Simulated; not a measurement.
# LiSi3Au, a composed functional: a self-consistent calculation at fixed positions

Program: an electronic-structure code (development build), plane waves with its own PAW datasets. The cell is a known structure type with other elements put in, at an estimated volume. It was generated, and needn't be a real material.

## Input

Lengths are in Å, energies in eV and positions fractional. Keys for the starting density, mixing and convergence are left out.

```yaml
crystal:
  lattice:
    - [0.0, 4.171079, 0.0]
    - [4.171079, 0.0, 0.0]
    - [2.08554, 2.08554, -5.302434]
  atoms:
    - { symbol: Li, position: [0.626, 0.626, 0.748] }
    - { symbol: Si, position: [0.752, 0.252, 0.496] }
    - { symbol: Si, position: [0.252, 0.752, 0.496] }
    - { symbol: Au, position: [0.0, 0.0, 0.0] }
    - { symbol: Si, position: [0.391, 0.391, 0.218] }
kpoints:
  mp_grid: { grid: [5, 5, 4], shift: [0.0, 0.0, 0.5] }
magnetization:
  spin_polarized: false
scf:
  occupations: { method: fermi_dirac }
  lower_state_search: "off"
hamiltonian:
  pseudopotentials: { kind: paw }
  xc: { exchange: pbe, correlation: pbe }
basis:
  ecutwfc: 420
```

## Result

- Free energy: -15259.2446 eV per cell, -3051.8489 eV per atom (its zero depends on the PAW datasets)
- Energy extrapolated to zero smearing: -15259.1942 eV per cell
- Valence electrons: 34
- k-points at the start of the run: 30
- Spin: not polarised

Electrons near each atom are the smooth valence density's integral over a sphere (radii in Å: Li 1.40, Si 1.40, Au 1.40). The spheres may overlap, only waves up to 11 Å⁻¹ are summed, and the values aren't ionic charges.

| Atom | Electrons |
|---|---|
| Li 1 | 3.10 |
| Si 2 | 3.07 |
| Si 3 | 3.07 |
| Au 4 | 17.60 |
| Si 5 | 3.20 |

Long-wave Fourier components of the smooth valence density, as its integral over the cell times exp(-iG·r), in electrons:

| h k l | d, Å | Re | Im |
|---|---|---|---|
| 0 0 1 | 5.302 | 11.4 | -0.22 |
| 1 0 0 | 3.882 | 11.1 | 0.38 |
| 0 1 0 | 3.882 | 11.1 | 0.38 |
| 0 1 1 | 3.882 | 11.1 | -0.38 |
| 1 0 1 | 3.882 | 11.1 | -0.38 |
| 1 -1 0 | 2.949 | 12.5 | 0.00 |
| 1 1 1 | 2.949 | 12.5 | 0.00 |
| 0 1 -1 | 2.697 | 12.2 | 0.59 |
| 1 0 -1 | 2.697 | 12.2 | 0.59 |
| 0 1 2 | 2.697 | 12.2 | -0.59 |
| 1 0 2 | 2.697 | 12.2 | -0.59 |
| 0 0 2 | 2.651 | 9.37 | -0.21 |
| 1 -1 1 | 2.578 | 11.3 | 1.16 |
| 1 -1 -1 | 2.578 | 11.3 | -1.16 |

This state isn't known to be the ground state.
